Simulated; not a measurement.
# Cd2Au2S4Cs2, a composed functional: a self-consistent calculation at fixed positions

Program: an electronic-structure code (development build), plane waves with its own PAW datasets. The cell is strained, with displaced atoms. It was generated, and needn't be a real material.

## Input

Lengths are in Å, energies in eV and positions fractional. Keys for the starting density, mixing and convergence are left out.

```yaml
crystal:
  lattice:
    - [6.380215, 0.075453, 0.002412]
    - [3.109563, -6.791215, -0.011471]
    - [-0.002212, -0.01089, -5.993581]
  atoms:
    - { symbol: Cd, position: [0.741743, 0.985559, 0.496133] }
    - { symbol: Cd, position: [0.259826, 0.996246, 0.506875] }
    - { symbol: Au, position: [0.506942, 0.992872, 0.989522] }
    - { symbol: Au, position: [0.002632, 0.990346, 0.973746] }
    - { symbol: S, position: [0.570793, 0.781638, 0.704066] }
    - { symbol: S, position: [0.892007, 0.226904, 0.735545] }
    - { symbol: S, position: [0.397282, 0.206731, 0.296895] }
    - { symbol: S, position: [0.094788, 0.79646, 0.29335] }
    - { symbol: Cs, position: [0.244481, 0.478819, 0.764907] }
    - { symbol: Cs, position: [0.743403, 0.496592, 0.236668] }
kpoints:
  mp_grid: { grid: [3, 3, 3], shift: [0.5, 0.5, 0.5] }
magnetization:
  spin_polarized: false
scf:
  occupations: { method: fermi_dirac }
  lower_state_search: "off"
hamiltonian:
  pseudopotentials: { kind: paw }
  xc: { exchange: rpbe, correlation: none }
basis:
  ecutwfc: 420
```

## Result

- Free energy: -57204.7926 eV per cell, -5720.4793 eV per atom (its zero depends on the PAW datasets)
- Energy extrapolated to zero smearing: -57204.7926 eV per cell
- Valence electrons: 120
- k-points at the start of the run: 14
- Spin: not polarised

Electrons near each atom are the smooth valence density's integral over a sphere (radii in Å: Cd 1.40, Au 1.40, S 1.32, Cs 1.40). The spheres may overlap, only waves up to 11 Å⁻¹ are summed, and the values aren't ionic charges.

| Atom | Electrons |
|---|---|
| Cd 1 | 18.85 |
| Cd 2 | 18.98 |
| Au 3 | 18.00 |
| Au 4 | 18.11 |
| S 5 | 5.62 |
| S 6 | 5.59 |
| S 7 | 5.51 |
| S 8 | 5.51 |
| Cs 9 | 6.70 |
| Cs 10 | 6.70 |

Long-wave Fourier components of the smooth valence density, as its integral over the cell times exp(-iG·r), in electrons:

| h k l | d, Å | Re | Im |
|---|---|---|---|
| 0 1 0 | 6.827 | 61.4 | 2.71 |
| 0 0 1 | 5.994 | -5.95 | 4.35 |
| 1 0 0 | 5.832 | -2.47 | -0.06 |
| 1 1 0 | 5.728 | -3.25 | -0.71 |
| 0 1 1 | 4.512 | -3.94 | 1.90 |
| 0 1 -1 | 4.496 | -5.22 | -4.05 |
| 1 0 -1 | 4.184 | 0.36 | -0.37 |
| 1 0 1 | 4.175 | 4.50 | 2.22 |
| 1 1 1 | 4.143 | 5.12 | 1.60 |
| 1 1 -1 | 4.139 | 1.13 | -0.48 |
| 1 -1 0 | 3.747 | -0.93 | -0.01 |
| 1 2 0 | 3.664 | -2.60 | 1.53 |
| 0 2 0 | 3.414 | 50.3 | 7.63 |
| 2 1 0 | 3.189 | 15.0 | 0.93 |

This state isn't known to be the ground state.
